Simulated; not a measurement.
# Ba2SrWO6, a composed functional: a self-consistent calculation at fixed positions

Program: an electronic-structure code (development build), plane waves with its own PAW datasets. The cell is a known structure type with other elements put in, at an estimated volume. It was generated, and needn't be a real material.

## Input

Lengths are in Å, energies in eV and positions fractional. Keys for the starting density, mixing and convergence are left out.

```yaml
crystal:
  lattice:
    - [0.0, 5.992177, 0.0]
    - [5.992177, 0.0, 0.0]
    - [2.996088, 2.996088, -4.239505]
  atoms:
    - { symbol: Ba, position: [0.75, 0.25, 0.5] }
    - { symbol: Ba, position: [0.25, 0.75, 0.5] }
    - { symbol: Sr, position: [0.0, 0.0, 0.0] }
    - { symbol: W, position: [0.5, 0.5, 0.0] }
    - { symbol: O, position: [0.2733, 0.2733, 0.4534] }
    - { symbol: O, position: [0.7267, 0.7267, 0.5466] }
    - { symbol: O, position: [0.2793, 0.26188, 0.0] }
    - { symbol: O, position: [0.26188, 0.7207, 0.0] }
    - { symbol: O, position: [0.7207, 0.73812, 0.0] }
    - { symbol: O, position: [0.73812, 0.2793, 0.0] }
kpoints:
  mp_grid: { grid: [4, 4, 4], shift: [0.0, 0.0, 0.0] }
magnetization:
  spin_polarized: false
scf:
  occupations: { method: gaussian, width: 0.0388 }
  lower_state_search: "off"
hamiltonian:
  pseudopotentials: { kind: paw }
  xc: { exchange: { rpbe: 0.39, rpw86: 0.61 }, correlation: lyp }
basis:
  ecutwfc: 420
```

## Result

- Free energy: -29402.6622 eV per cell, -2940.2662 eV per atom (its zero depends on the PAW datasets)
- Energy extrapolated to zero smearing: -29402.6622 eV per cell
- Valence electrons: 80
- k-points at the start of the run: 14
- Spin: not polarised

Electrons near each atom are the smooth valence density's integral over a sphere (radii in Å: Ba 1.40, Sr 1.40, W 1.40, O 0.95). The spheres may overlap, only waves up to 11 Å⁻¹ are summed, and the values aren't ionic charges.

| Atom | Electrons |
|---|---|
| Ba 1 | 7.34 |
| Ba 2 | 7.34 |
| Sr 3 | 8.46 |
| W 4 | 13.32 |
| O 5 | 5.77 |
| O 6 | 5.77 |
| O 7 | 5.76 |
| O 8 | 5.76 |
| O 9 | 5.76 |
| O 10 | 5.76 |

Long-wave Fourier components of the smooth valence density, as the integral over the cell of the density times exp(-iG·r), in electrons:

| h k l | d, Å | Re | Im |
|---|---|---|---|
| 0 1 0 | 4.894 | -7.62 | 0.00 |
| 0 1 1 | 4.894 | -7.62 | 0.00 |
| 1 0 0 | 4.894 | -7.62 | 0.00 |
| 1 0 1 | 4.894 | -7.62 | 0.00 |
| 0 0 1 | 4.239 | 16.2 | 0.00 |
| 1 1 1 | 4.237 | 16.0 | 0.00 |
| 1 -1 0 | 4.237 | 16.0 | 0.00 |
| 1 1 0 | 2.997 | 10.1 | 0.00 |
| 1 -1 1 | 2.997 | 10.1 | 0.00 |
| 1 -1 -1 | 2.997 | 10.1 | 0.00 |
| 1 1 2 | 2.997 | 10.1 | 0.00 |
| 0 2 1 | 2.996 | 10.2 | 0.00 |
| 2 0 1 | 2.996 | 10.2 | 0.00 |
| 0 1 2 | 2.556 | -0.64 | 0.00 |

This state isn't known to be the ground state.
